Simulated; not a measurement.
# Cu2La2S2O2, PBE +U: a self-consistent calculation at fixed positions

Program: an electronic-structure code (development build), plane waves with its own PAW datasets. The cell is a known structure type with other elements put in, then strained and with its atoms displaced. It was generated, and needn't be a real material.

## Input

Lengths are in Å, energies in eV and positions fractional. Keys for the starting density, mixing and convergence are left out.

```yaml
crystal:
  lattice:
    - [3.932923, 0.060529, 0.016426]
    - [0.060529, 3.947564, 0.008882]
    - [0.035531, 0.019212, 8.434248]
  atoms:
    - { symbol: Cu, position: [0.208806, 0.756573, 0.507398] }
    - { symbol: Cu, position: [0.731181, 0.268184, 0.472483] }
    - { symbol: La, position: [0.268366, 0.275099, 0.163889] }
    - { symbol: La, position: [0.738234, 0.773255, 0.864878] }
    - { symbol: S, position: [0.290835, 0.17581, 0.676619] }
    - { symbol: S, position: [0.694259, 0.763148, 0.36477] }
    - { symbol: O, position: [0.233382, 0.799015, 0.00432] }
    - { symbol: O, position: [0.698535, 0.248207, 0.014452] }
kpoints:
  mp_grid: { grid: [5, 5, 2], shift: [0.0, 0.0, 0.5] }
magnetization:
  spin_polarized: true
  magnetic_field: -13.68
scf:
  occupations: { method: fermi_dirac }
hamiltonian:
  pseudopotentials: { kind: paw }
  xc: pbe
  hubbard:
    projectors: all-electron-ortho-atomic
    sites: [{ species: Cu, l: d, u_eff: 1.34 }]
basis:
  ecutwfc: 420
```

## Result

- Free energy: -28699.4841 eV per cell, -3587.4355 eV per atom (its zero depends on the PAW datasets)
- Energy extrapolated to zero smearing: -28699.4841 eV per cell
- Valence electrons: 84
- k-points at the start of the run: 25
- Spin: collinear, with every site's spin moment under 0.01 μB

Electrons near each atom are the smooth valence density's integral over a sphere (radii in Å: Cu 1.40, La 1.40, S 1.32, O 0.95). The spheres may overlap, only waves up to 11 Å⁻¹ are summed, and the values aren't ionic charges.

| Atom | Electrons |
|---|---|
| Cu 1 | 18.81 |
| Cu 2 | 18.86 |
| La 3 | 8.42 |
| La 4 | 8.40 |
| S 5 | 5.45 |
| S 6 | 5.68 |
| O 7 | 5.74 |
| O 8 | 5.78 |

Long-wave Fourier components of the smooth valence density, as the integral over the cell of the density times exp(-iG·r), in electrons:

| h k l | d, Å | Re | Im |
|---|---|---|---|
| 0 0 1 | 8.434 | -19.4 | -3.16 |
| 0 0 2 | 4.217 | 35.6 | 4.25 |
| 0 1 0 | 3.946 | 2.45 | 0.22 |
| 1 0 0 | 3.931 | -2.28 | 0.03 |
| 0 1 1 | 3.580 | -4.87 | 2.19 |
| 1 0 1 | 3.575 | -1.99 | 0.67 |
| 0 1 -1 | 3.568 | 8.65 | -3.39 |
| 1 0 -1 | 3.552 | -3.34 | -1.24 |
| 0 1 2 | 2.888 | -5.71 | 2.73 |
| 1 0 2 | 2.888 | -15.0 | 0.82 |
| 0 1 -2 | 2.875 | 5.51 | 3.34 |
| 1 0 -2 | 2.864 | 18.6 | 2.61 |
| 1 1 0 | 2.829 | 24.6 | 3.77 |
| 0 0 3 | 2.811 | -20.1 | -6.54 |

This state isn't known to be the ground state.
